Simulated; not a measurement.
# Te10Hf2, r2SCAN: a self-consistent calculation at fixed positions

Program: an electronic-structure code (development build), plane waves with its own PAW datasets. The cell is strained, with displaced atoms. It was generated, and needn't be a real material.

## Input

Lengths are in Å, energies in eV and positions fractional. Keys for the starting density, mixing and convergence are left out.

```yaml
crystal:
  lattice:
    - [3.890594, -0.00166, 0.001452]
    - [1.948325, -7.09122, 0.00181]
    - [-0.005017, 0.002054, -13.448176]
  atoms:
    - { symbol: Te, position: [0.718373, 0.637012, 0.72777] }
    - { symbol: Te, position: [0.34213, 0.324761, 0.257624] }
    - { symbol: Te, position: [0.112864, 0.582449, 0.570931] }
    - { symbol: Te, position: [0.747696, 0.39015, 0.053031] }
    - { symbol: Te, position: [0.732982, 0.418805, 0.451439] }
    - { symbol: Te, position: [0.214406, 0.533273, 0.923854] }
    - { symbol: Hf, position: [0.368295, 0.386494, 0.73143] }
    - { symbol: Hf, position: [0.696829, 0.607648, 0.246561] }
    - { symbol: Te, position: [0.889137, 0.147361, 0.837317] }
    - { symbol: Te, position: [0.153242, 0.838402, 0.3368] }
    - { symbol: Te, position: [0.016677, 0.872968, 0.14017] }
    - { symbol: Te, position: [0.884024, 0.150065, 0.6627] }
kpoints:
  mp_grid: { grid: [5, 3, 2], shift: [0.0, 0.0, 0.0] }
magnetization:
  spin_polarized: false
scf:
  occupations: { method: fermi_dirac }
  lower_state_search: "off"
hamiltonian:
  pseudopotentials: { kind: paw }
  xc: r2scan
basis:
  ecutwfc: 500
```

## Result

- Free energy: -101414.4350 eV per cell, -8451.2029 eV per atom (its zero depends on the PAW datasets)
- Energy extrapolated to zero smearing: -101414.4125 eV per cell
- Valence electrons: 212
- k-points at the start of the run: 16
- Spin: not polarised

Electrons near each atom are the smooth valence density's integral over a sphere (radii in Å: Te 1.40, Hf 1.40). The spheres may overlap, only waves up to 11 Å⁻¹ are summed, and the values aren't ionic charges.

| Atom | Electrons |
|---|---|
| Te 1 | 14.48 |
| Te 2 | 14.22 |
| Te 3 | 14.38 |
| Te 4 | 14.10 |
| Te 5 | 14.17 |
| Te 6 | 14.18 |
| Hf 7 | 24.59 |
| Hf 8 | 24.02 |
| Te 9 | 14.44 |
| Te 10 | 14.25 |
| Te 11 | 14.13 |
| Te 12 | 14.58 |

Long-wave Fourier components of the smooth valence density, as the integral over the cell of the density times exp(-iG·r), in electrons:

| h k l | d, Å | Re | Im |
|---|---|---|---|
| 0 0 1 | 13.448 | -3.83 | 5.00 |
| 0 1 0 | 7.090 | -67.6 | -9.25 |
| 0 0 2 | 6.724 | -56.7 | -10.4 |
| 0 1 -1 | 6.273 | -28.5 | 2.07 |
| 0 1 1 | 6.271 | 40.5 | -9.94 |
| 0 1 -2 | 4.880 | 2.79 | -2.79 |
| 0 1 2 | 4.878 | 5.93 | 0.81 |
| 0 0 3 | 4.483 | 12.1 | 1.31 |
| 0 1 -3 | 3.789 | 12.1 | 5.66 |
| 0 1 3 | 3.788 | -26.0 | -10.3 |
| 1 1 0 | 3.753 | 32.6 | 8.95 |
| 1 0 0 | 3.751 | 15.5 | 13.9 |
| 1 1 -1 | 3.615 | 28.9 | 0.63 |
| 1 1 1 | 3.614 | -20.1 | 5.67 |

This state isn't known to be the ground state.
